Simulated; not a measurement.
# Eu4Zn2P4, a composed functional: a self-consistent calculation at fixed positions

Program: an electronic-structure code (development build), plane waves with its own PAW datasets. The cell is strained, with displaced atoms. It was generated, and needn't be a real material.

## Input

Lengths are in Å, energies in eV and positions fractional. Keys for the starting density, mixing and convergence are left out.

```yaml
crystal:
  lattice:
    - [4.34556, -0.08523, 0.181989]
    - [2.335224, -8.105485, 0.340978]
    - [-0.318037, 0.22921, -7.299774]
  atoms:
    - { symbol: Eu, position: [0.670889, 0.588178, 0.541516] }
    - { symbol: Eu, position: [0.28574, 0.422761, 0.049215] }
    - { symbol: Eu, position: [0.534439, 0.937043, 0.210991] }
    - { symbol: Eu, position: [0.49253, 0.06454, 0.695047] }
    - { symbol: Zn, position: [0.929714, 0.188497, 0.32241] }
    - { symbol: Zn, position: [0.064058, 0.801635, 0.843638] }
    - { symbol: P, position: [0.847078, 0.116564, 0.998968] }
    - { symbol: P, position: [0.067898, 0.872301, 0.482742] }
    - { symbol: P, position: [0.632227, 0.689207, 0.922131] }
    - { symbol: P, position: [0.323863, 0.334232, 0.445145] }
kpoints:
  mp_grid: { grid: [4, 3, 3], shift: [0.0, 0.5, 0.5] }
magnetization:
  spin_polarized: false
scf:
  occupations: { method: gaussian, width: 0.0111 }
  lower_state_search: "off"
hamiltonian:
  pseudopotentials: { kind: paw }
  xc: { exchange: { pbe: 0.15, slater: 0.85 }, correlation: lyp }
basis:
  ecutwfc: 420
```

## Result

- Free energy: -43417.8869 eV per cell, -4341.7887 eV per atom (its zero depends on the PAW datasets)
- Energy extrapolated to zero smearing: -43417.8758 eV per cell
- Valence electrons: 112
- k-points at the start of the run: 19
- Spin: not polarised

Electrons near each atom are the smooth valence density's integral over a sphere (radii in Å: Eu 1.40, Zn 1.40, P 1.39). The spheres may overlap, only waves up to 11 Å⁻¹ are summed, and the values aren't ionic charges.

| Atom | Electrons |
|---|---|
| Eu 1 | 14.70 |
| Eu 2 | 14.66 |
| Eu 3 | 14.78 |
| Eu 4 | 14.78 |
| Zn 5 | 11.30 |
| Zn 6 | 11.30 |
| P 7 | 4.47 |
| P 8 | 4.35 |
| P 9 | 4.49 |
| P 10 | 4.39 |

Long-wave Fourier components of the smooth valence density, as its integral over the cell times exp(-iG·r), in electrons:

| h k l | d, Å | Re | Im |
|---|---|---|---|
| 0 1 0 | 8.047 | 12.1 | 1.55 |
| 0 0 1 | 7.270 | -0.62 | -1.75 |
| 0 1 -1 | 5.563 | 12.6 | 1.56 |
| 0 1 1 | 5.241 | -13.6 | -0.01 |
| 1 1 0 | 4.221 | -10.9 | 4.11 |
| 1 0 0 | 4.146 | -13.7 | 2.08 |
| 0 2 0 | 4.024 | 10.8 | -1.36 |
| 1 1 -1 | 3.814 | 8.61 | 21.6 |
| 1 0 -1 | 3.705 | 2.04 | -14.2 |
| 0 0 2 | 3.635 | -0.42 | -4.29 |
| 0 2 -1 | 3.613 | -13.0 | 21.9 |
| 1 1 1 | 3.505 | -9.20 | 21.4 |
| 1 0 1 | 3.505 | 5.31 | -17.3 |
| 0 2 1 | 3.434 | 10.7 | 18.4 |

This state isn't known to be the ground state.
